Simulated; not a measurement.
# Ag4O4Ni2, r2SCAN: a self-consistent calculation at fixed positions

Program: an electronic-structure code (development build), plane waves with its own PAW datasets. The cell is strained, with displaced atoms. It was generated, and needn't be a real material.

## Input

Lengths are in Å, energies in eV and positions fractional. Keys for the starting density, mixing and convergence are left out.

```yaml
crystal:
  lattice:
    - [4.406186, 2.426784, 0.04687]
    - [-1.528521, 2.530347, 0.068649]
    - [1.438728, 1.009997, 8.360373]
  atoms:
    - { symbol: Ag, position: [0.280589, 0.52182, 0.63828] }
    - { symbol: Ag, position: [0.782963, 0.96621, 0.627121] }
    - { symbol: Ag, position: [0.214731, 0.980444, 0.35862] }
    - { symbol: Ag, position: [0.722702, 0.48069, 0.364914] }
    - { symbol: O, position: [0.147425, 0.483729, 0.128653] }
    - { symbol: O, position: [0.632447, 0.993059, 0.127083] }
    - { symbol: O, position: [0.379131, 0.999643, 0.873072] }
    - { symbol: O, position: [0.860923, 0.492856, 0.877583] }
    - { symbol: Ni, position: [0.986012, 0.010388, 0.007241] }
    - { symbol: Ni, position: [0.504279, 0.469452, 0.98062] }
kpoints:
  mp_grid: { grid: [4, 6, 2], shift: [0.0, 0.5, 0.5] }
magnetization:
  spin_polarized: false
scf:
  occupations: { method: fermi_dirac, width: 0.0908 }
  lower_state_search: "off"
hamiltonian:
  pseudopotentials: { kind: paw }
  xc: r2scan
basis:
  ecutwfc: 500
```

## Result

- Free energy: -44375.1705 eV per cell, -4437.5171 eV per atom (its zero depends on the PAW datasets)
- Energy extrapolated to zero smearing: -44375.0917 eV per cell
- Valence electrons: 136
- k-points at the start of the run: 24
- Spin: not polarised

Electrons near each atom are the smooth valence density's integral over a sphere (radii in Å: Ag 1.40, O 0.95, Ni 1.38). The spheres may overlap, only waves up to 11 Å⁻¹ are summed, and the values aren't ionic charges.

| Atom | Electrons |
|---|---|
| Ag 1 | 18.00 |
| Ag 2 | 18.05 |
| Ag 3 | 18.01 |
| Ag 4 | 18.03 |
| O 5 | 5.59 |
| O 6 | 5.59 |
| O 7 | 5.63 |
| O 8 | 5.64 |
| Ni 9 | 18.06 |
| Ni 10 | 18.42 |

Long-wave Fourier components of the smooth valence density, as the integral over the cell of the density times exp(-iG·r), in electrons:

| h k l | d, Å | Re | Im |
|---|---|---|---|
| 0 0 1 | 8.337 | 3.29 | 0.30 |
| 1 0 0 | 4.909 | 0.14 | 2.03 |
| 1 0 1 | 4.695 | -1.19 | -2.76 |
| 0 0 2 | 4.168 | 21.9 | 2.03 |
| 1 0 -1 | 3.880 | -1.14 | 3.83 |
| 1 0 2 | 3.581 | -0.32 | 0.50 |
| 0 1 0 | 2.951 | 0.09 | 0.50 |
| 1 0 -2 | 2.885 | 1.21 | 8.41 |
| 0 1 1 | 2.824 | -2.70 | -9.47 |
| 0 0 3 | 2.779 | 52.0 | 5.20 |
| 0 1 -1 | 2.743 | 2.87 | -3.36 |
| 1 0 3 | 2.678 | 0.61 | -6.11 |
| 1 -1 0 | 2.586 | 21.2 | -0.95 |
| 1 -1 1 | 2.522 | -10.8 | 2.42 |

This state isn't known to be the ground state. Spin polarisation was switched off, and a magnetic state may lie much lower.
